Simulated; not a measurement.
# Al, r2SCAN: a self-consistent calculation at fixed positions

Program: an electronic-structure code (development build), plane waves with its own PAW datasets. The cell is a known structure type with other elements put in, at an estimated volume. It was generated, and needn't be a real material.

## Input

Lengths are in Å, energies in eV and positions fractional. Keys for the starting density, mixing and convergence are left out.

```yaml
crystal:
  lattice:
    - [0.0, 1.903491, 1.903491]
    - [1.903491, 0.0, 1.903491]
    - [1.903491, 1.903491, 0.0]
  atoms:
    - { symbol: Al, position: [0.0, 0.0, 0.0] }
kpoints:
  mp_grid: { grid: [8, 8, 8], shift: [0.0, 0.0, 0.0] }
magnetization:
  spin_polarized: false
scf:
  occupations: { method: fermi_dirac, width: 0.0329 }
  lower_state_search: "off"
hamiltonian:
  pseudopotentials: { kind: paw }
  xc: r2scan
basis:
  ecutwfc: 500
```

## Result

- Free energy: -540.2926 eV per cell, -540.2926 eV per atom (its zero depends on the PAW datasets)
- Energy extrapolated to zero smearing: -540.2908 eV per cell
- Valence electrons: 3
- k-points at the start of the run: 29
- Spin: not polarised

Electrons near each atom are the smooth valence density's integral over a sphere (radii in Å: Al 1.40). The spheres may overlap, only waves up to 11 Å⁻¹ are summed, and the values aren't ionic charges.

| Atom | Electrons |
|---|---|
| Al 1 | 2.50 |

Long-wave Fourier components of the smooth valence density, as its integral over the cell times exp(-iG·r), in electrons:

| h k l | d, Å | Re | Im |
|---|---|---|---|
| 0 0 1 | 2.198 | -0.07 | 0.00 |
| 0 1 0 | 2.198 | -0.07 | 0.00 |
| 1 0 0 | 2.198 | -0.07 | 0.00 |
| 1 1 1 | 2.198 | -0.07 | 0.00 |
| 0 1 1 | 1.903 | -0.19 | 0.00 |
| 1 0 1 | 1.903 | -0.19 | 0.00 |
| 1 1 0 | 1.903 | -0.19 | 0.00 |
| 0 1 -1 | 1.346 | -0.06 | 0.00 |
| 1 0 -1 | 1.346 | -0.06 | 0.00 |
| 1 1 2 | 1.346 | -0.06 | 0.00 |
| 1 2 1 | 1.346 | -0.06 | 0.00 |
| 1 -1 0 | 1.346 | -0.06 | 0.00 |
| 2 1 1 | 1.346 | -0.06 | 0.00 |
| 0 1 2 | 1.148 | -0.02 | 0.00 |

This state isn't known to be the ground state.
